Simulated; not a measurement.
# H2Si2SnGaCa2, r2SCAN: a self-consistent calculation at fixed positions

Program: an electronic-structure code (development build), plane waves with its own PAW datasets. The cell is a crystal's, with a point defect. It was generated, and needn't be a real material.

## Input

Lengths are in Å, energies in eV and positions fractional. Keys for the starting density, mixing and convergence are left out.

```yaml
crystal:
  lattice:
    - [6.258037, 3.468517, -0.004073]
    - [-2.10561, 3.502462, 0.086926]
    - [-0.05297, 0.086272, 4.768939]
  atoms:
    - { symbol: H, position: [0.332536, 0.008639, 0.920142] }
    - { symbol: H, position: [0.833845, 0.508227, 0.923118] }
    - { symbol: Si, position: [0.161879, 0.499335, 0.42885] }
    - { symbol: Si, position: [0.672581, 0.997638, 0.437119] }
    - { symbol: Sn, position: [0.332127, 0.006969, 0.556683] }
    - { symbol: Ga, position: [0.831888, 0.494718, 0.558056] }
    - { symbol: Ca, position: [0.002649, 0.998842, 0.000214] }
    - { symbol: Ca, position: [0.505331, 0.504513, 0.992746] }
kpoints:
  mp_grid: { grid: [3, 5, 4], shift: [0.0, 0.0, 0.0] }
magnetization:
  spin_polarized: false
scf:
  occupations: { method: tetrahedron }
  lower_state_search: "off"
hamiltonian:
  pseudopotentials: { kind: paw }
  xc: r2scan
basis:
  ecutwfc: 500
```

## Result

- Free energy: -14783.8915 eV per cell, -1847.9864 eV per atom (its zero depends on the PAW datasets)
- Valence electrons: 57
- k-points at the start of the run: 31
- Spin: not polarised

Electrons near each atom are the smooth valence density's integral over a sphere (radii in Å: H 0.66, Si 1.40, Sn 1.40, Ga 1.40, Ca 1.40). The spheres may overlap, only waves up to 11 Å⁻¹ are summed, and the values aren't ionic charges.

| Atom | Electrons |
|---|---|
| H 1 | 0.72 |
| H 2 | 0.68 |
| Si 3 | 3.52 |
| Si 4 | 3.44 |
| Sn 5 | 12.69 |
| Ga 6 | 12.35 |
| Ca 7 | 8.44 |
| Ca 8 | 8.44 |

Long-wave Fourier components of the smooth valence density, as its integral over the cell times exp(-iG·r), in electrons:

| h k l | d, Å | Re | Im |
|---|---|---|---|
| 1 0 0 | 7.151 | -0.02 | -0.09 |
| 0 0 1 | 4.766 | -8.52 | 6.81 |
| 0 1 0 | 4.081 | -0.36 | -0.53 |
| 1 0 -1 | 3.966 | 0.06 | 0.03 |
| 1 0 1 | 3.966 | -0.48 | -0.55 |
| 1 -1 0 | 3.599 | 0.89 | -15.5 |
| 2 0 0 | 3.575 | 0.23 | 14.3 |
| 1 1 0 | 3.492 | 0.55 | -15.4 |
| 0 1 1 | 3.167 | 0.95 | 0.25 |
| 0 1 -1 | 3.037 | 0.57 | 1.42 |
| 1 -1 -1 | 2.925 | 12.5 | 13.5 |
| 1 1 1 | 2.867 | 25.0 | 8.10 |
| 2 0 -1 | 2.860 | 25.2 | -8.73 |
| 2 0 1 | 2.860 | 12.7 | -14.1 |

This state isn't known to be the ground state.
